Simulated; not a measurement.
# ClLuO4Bi2, HSE06: a self-consistent calculation at fixed positions

Program: an electronic-structure code (development build), plane waves with its own PAW datasets. The cell is strained, with displaced atoms. It was generated, and needn't be a real material.

## Input

Lengths are in Å, energies in eV and positions fractional. Keys for the starting density, mixing and convergence are left out.

```yaml
crystal:
  lattice:
    - [3.805214, 0.114107, -0.029254]
    - [0.114107, 3.76927, -0.015317]
    - [-0.067764, -0.03548, 8.950305]
  atoms:
    - { symbol: Cl, position: [0.000566, 0.024694, 0.500749] }
    - { symbol: Lu, position: [0.031532, 0.035416, 0.018605] }
    - { symbol: O, position: [0.530763, 0.994269, 0.850173] }
    - { symbol: O, position: [0.985853, 0.582877, 0.856941] }
    - { symbol: O, position: [0.494987, 0.003355, 0.155821] }
    - { symbol: O, position: [0.019852, 0.515243, 0.164552] }
    - { symbol: Bi, position: [0.498463, 0.520153, 0.710273] }
    - { symbol: Bi, position: [0.500277, 0.528859, 0.27614] }
kpoints:
  mp_grid: { grid: [3, 3, 1], shift: [0, 0, 0] }
magnetization:
  spin_polarized: false
scf:
  occupations: { method: cold, width: 0.0948 }
hamiltonian:
  pseudopotentials: { kind: paw }
  xc: hse06
basis:
  ecutwfc: 420
```

## Result

The hybrid ran on the mesh above. Its free energy and density were then corrected to a 5×5×2 mesh, by adding the change that a PBE run showed between the two meshes.

- Free energy: -42886.3475 eV per cell, -5360.7934 eV per atom (its zero depends on the PAW datasets)
- Valence electrons: 86
- k-points at the start of the run: 5
- Spin: not polarised

Electrons near each atom are the smooth valence density's integral over a sphere (radii in Å: Cl 1.28, Lu 1.40, O 0.95, Bi 1.40). The spheres may overlap, only waves up to 11 Å⁻¹ are summed, and the values aren't ionic charges.

| Atom | Electrons |
|---|---|
| Cl 1 | 6.24 |
| Lu 2 | 22.99 |
| O 3 | 5.70 |
| O 4 | 5.69 |
| O 5 | 5.83 |
| O 6 | 5.83 |
| Bi 7 | 12.64 |
| Bi 8 | 12.89 |

Long-wave Fourier components of the smooth valence density, as its integral over the cell times exp(-iG·r), in electrons:

| h k l | d, Å | Re | Im |
|---|---|---|---|
| 0 0 1 | 8.949 | 24.7 | -3.46 |
| 0 0 2 | 4.475 | -1.81 | -5.68 |
| 1 0 0 | 3.800 | 4.43 | -3.27 |
| 0 1 0 | 3.764 | 5.17 | 1.04 |
| 1 0 -1 | 3.516 | 19.8 | -1.06 |
| 1 0 1 | 3.479 | 15.6 | -5.33 |
| 0 1 -1 | 3.479 | 19.8 | -0.90 |
| 0 1 1 | 3.461 | 16.3 | -3.37 |
| 0 0 3 | 2.983 | 4.22 | -2.39 |
| 1 0 -2 | 2.918 | 36.0 | -0.92 |
| 0 1 -2 | 2.891 | 35.6 | -4.48 |
| 1 0 2 | 2.875 | 30.3 | -5.51 |
| 0 1 2 | 2.870 | 29.7 | -9.33 |
| 1 1 0 | 2.758 | 15.4 | -5.93 |

This state isn't known to be the ground state.
